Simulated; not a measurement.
# BeAu, PBE: a self-consistent calculation at fixed positions

Program: an electronic-structure code (development build), plane waves with its own PAW datasets. The cell is a known structure type with other elements put in, then strained and with its atoms displaced. It was generated, and needn't be a real material.

## Input

Lengths are in Å, energies in eV and positions fractional. Keys for the starting density, mixing and convergence are left out.

```yaml
crystal:
  lattice:
    - [2.916409, 0.004293, -0.060914]
    - [0.004293, 3.040634, 0.058768]
    - [-0.060914, 0.058768, 2.957007]
  atoms:
    - { symbol: Be, position: [0.068775, 0.010347, 0.996741] }
    - { symbol: Au, position: [0.487321, 0.529078, 0.496682] }
kpoints:
  mp_grid: { grid: [6, 6, 6], shift: [0.0, 0.0, 0.5] }
magnetization:
  spin_polarized: false
scf:
  occupations: { method: methfessel_paxton, width: 0.1564 }
  lower_state_search: "off"
hamiltonian:
  pseudopotentials: { kind: paw }
  xc: pbe
basis:
  ecutwfc: 420
```

## Result

- Free energy: -13242.2308 eV per cell, -6621.1154 eV per atom (its zero depends on the PAW datasets)
- Energy extrapolated to zero smearing: -13242.2306 eV per cell
- Valence electrons: 21
- k-points at the start of the run: 108
- Spin: not polarised

Electrons near each atom are the smooth valence density's integral over a sphere (radii in Å: Be 1.31, Au 1.40). The spheres may overlap, only waves up to 11 Å⁻¹ are summed, and the values aren't ionic charges.

| Atom | Electrons |
|---|---|
| Be 1 | 1.95 |
| Au 2 | 18.02 |

Long-wave Fourier components of the smooth valence density, as its integral over the cell times exp(-iG·r), in electrons:

| h k l | d, Å | Re | Im |
|---|---|---|---|
| 0 1 0 | 3.039 | -11.1 | 2.13 |
| 0 0 1 | 2.953 | -11.0 | -0.24 |
| 1 0 0 | 2.914 | -10.9 | -1.17 |
| 0 1 1 | 2.161 | 7.89 | -1.28 |
| 1 0 -1 | 2.119 | 7.73 | 0.41 |
| 1 1 0 | 2.108 | 7.63 | -0.82 |
| 1 -1 0 | 2.099 | 7.35 | 1.93 |
| 0 1 -1 | 2.078 | 7.32 | -1.50 |
| 1 0 1 | 2.033 | 7.16 | 0.70 |
| 1 -1 -1 | 1.759 | -5.40 | -1.32 |
| 1 1 -1 | 1.718 | -5.26 | 0.67 |
| 1 1 1 | 1.713 | -5.25 | 0.44 |
| 1 -1 1 | 1.667 | -4.79 | -1.35 |
| 0 2 0 | 1.519 | 3.58 | -1.38 |

This state isn't known to be the ground state.
